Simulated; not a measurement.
# Ti2Ge2Sm2, PBE: a self-consistent calculation at fixed positions

Program: an electronic-structure code (development build), plane waves with its own PAW datasets. The cell is strained, with displaced atoms. It was generated, and needn't be a real material.

## Input

Lengths are in Å, energies in eV and positions fractional. Keys for the starting density, mixing and convergence are left out.

```yaml
crystal:
  lattice:
    - [0.011461, 4.191774, -0.018178]
    - [4.190182, 0.011461, 0.00808]
    - [2.085467, 2.13616, -7.846888]
  atoms:
    - { symbol: Ti, position: [0.469535, 0.008734, 0.020861] }
    - { symbol: Ti, position: [0.036726, 0.527146, 0.98818] }
    - { symbol: Ge, position: [0.087258, 0.172759, 0.731346] }
    - { symbol: Ge, position: [0.930017, 0.874046, 0.251549] }
    - { symbol: Sm, position: [0.275036, 0.293185, 0.381814] }
    - { symbol: Sm, position: [0.683189, 0.657358, 0.651946] }
kpoints:
  mp_grid: { grid: [5, 5, 3], shift: [0.5, 0.0, 0.5] }
magnetization:
  spin_polarized: false
scf:
  occupations: { method: fermi_dirac }
  lower_state_search: "off"
hamiltonian:
  pseudopotentials: { kind: paw }
  xc: pbe
basis:
  ecutwfc: 420
```

## Result

- Free energy: -30071.7879 eV per cell, -5011.9647 eV per atom (its zero depends on the PAW datasets)
- Energy extrapolated to zero smearing: -30070.9537 eV per cell
- Valence electrons: 84
- k-points at the start of the run: 38
- Spin: not polarised

Electrons near each atom are the smooth valence density's integral over a sphere (radii in Å: Ti 1.40, Ge 1.40, Sm 1.40). The spheres may overlap, only waves up to 11 Å⁻¹ are summed, and the values aren't ionic charges.

| Atom | Electrons |
|---|---|
| Ti 1 | 10.74 |
| Ti 2 | 10.66 |
| Ge 3 | 13.12 |
| Ge 4 | 13.09 |
| Sm 5 | 13.74 |
| Sm 6 | 13.77 |

Long-wave Fourier components of the smooth valence density, as its integral over the cell times exp(-iG·r), in electrons:

| h k l | d, Å | Re | Im |
|---|---|---|---|
| 0 0 1 | 7.842 | 1.38 | 1.31 |
| 1 0 1 | 4.058 | -2.55 | -2.27 |
| 0 1 0 | 4.052 | 4.18 | -2.38 |
| 0 1 1 | 4.044 | 8.04 | -2.84 |
| 1 0 0 | 4.041 | 13.5 | -5.68 |
| 0 0 2 | 3.921 | -7.60 | -2.81 |
| 1 0 2 | 3.284 | -0.67 | -2.66 |
| 0 1 -1 | 3.276 | 0.60 | 10.6 |
| 0 1 2 | 3.263 | 3.37 | -2.71 |
| 1 0 -1 | 3.256 | 5.76 | 0.34 |
| 1 1 1 | 2.972 | 21.5 | 2.50 |
| 1 -1 0 | 2.955 | 20.1 | -0.12 |
| 1 1 2 | 2.782 | -27.0 | 2.38 |
| 1 1 0 | 2.776 | -22.0 | -2.22 |

This state isn't known to be the ground state.
